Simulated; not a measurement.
# BaNH5O2, a composed functional: a self-consistent calculation at fixed positions

Program: an electronic-structure code (development build), plane waves with its own PAW datasets. The system is an isolated atom, molecule or cluster in a periodic box.

## Input

Lengths are in Å, energies in eV and positions fractional. Keys for the starting density, mixing and convergence are left out.

```yaml
crystal:
  lattice:
    - [16.323265, 0.0, 0.0]
    - [0.0, 16.323265, 0.0]
    - [0.0, 0.0, 16.323265]
  atoms:
    - { symbol: Ba, position: [0.5, 0.5, 0.5] }
    - { symbol: "N", position: [0.681039179, 0.5, 0.5] }
    - { symbol: H, position: [0.703534679, 0.5, 0.558297856] }
    - { symbol: H, position: [0.703534679, 0.449512576, 0.470851072] }
    - { symbol: H, position: [0.703534679, 0.550487424, 0.470851072] }
    - { symbol: O, position: [0.415180596, 0.646911516, 0.5] }
    - { symbol: H, position: [0.402621834, 0.66866393, 0.553910783] }
    - { symbol: O, position: [0.415180596, 0.353088484, 0.5] }
    - { symbol: H, position: [0.402621834, 0.33133607, 0.553910783] }
kpoints:
  mp_grid: { grid: [1, 1, 1], shift: [0, 0, 0] }
magnetization:
  spin_polarized: false
scf:
  occupations: { method: fermi_dirac }
hamiltonian:
  pseudopotentials: { kind: paw }
  xc:
    exchange: pbe
    correlation: pbe
    exx: { coeff: 0.257, omega: 0.306 }
basis:
  ecutwfc: 420
```

## Result

- Free energy: -7553.4168 eV per cell, -839.2685 eV per atom (its zero depends on the PAW datasets)
- Valence electrons: 32
- k-points at the start of the run: 1
- Spin: not polarised

Electrons near each atom are the smooth valence density's integral over a sphere (radii in Å: Ba 1.40, N 1.02, H 0.66, O 0.95). The spheres may overlap, only waves up to 11 Å⁻¹ are summed, and the values aren't ionic charges.

| Atom | Electrons |
|---|---|
| Ba 1 | 7.28 |
| N 2 | 5.48 |
| H 3 | 0.95 |
| H 4 | 0.95 |
| H 5 | 0.95 |
| O 6 | 5.75 |
| H 7 | 1.06 |
| O 8 | 5.75 |
| H 9 | 1.06 |

Long-wave Fourier components of the smooth valence density, as its integral over the cell times exp(-iG·r), in electrons:

| h k l | d, Å | Re | Im |
|---|---|---|---|
| 0 0 1 | 16.323 | -31.3 | 0.51 |
| 0 1 0 | 16.323 | -25.1 | 0.00 |
| 1 0 0 | 16.323 | -24.4 | -0.63 |
| 0 1 1 | 11.542 | 24.5 | -0.29 |
| 0 1 -1 | 11.542 | 24.5 | 0.29 |
| 1 0 1 | 11.542 | 24.1 | 0.21 |
| 1 0 -1 | 11.542 | 23.6 | 1.06 |
| 1 1 0 | 11.542 | 18.7 | -2.44 |
| 1 -1 0 | 11.542 | 18.7 | -2.44 |
| 1 1 1 | 9.424 | -18.4 | 2.59 |
| 1 1 -1 | 9.424 | -18.1 | 2.13 |
| 1 -1 1 | 9.424 | -18.4 | 2.59 |
| 1 -1 -1 | 9.424 | -18.1 | 2.13 |
| 0 0 2 | 8.162 | 29.1 | -0.91 |

This state isn't known to be the ground state.
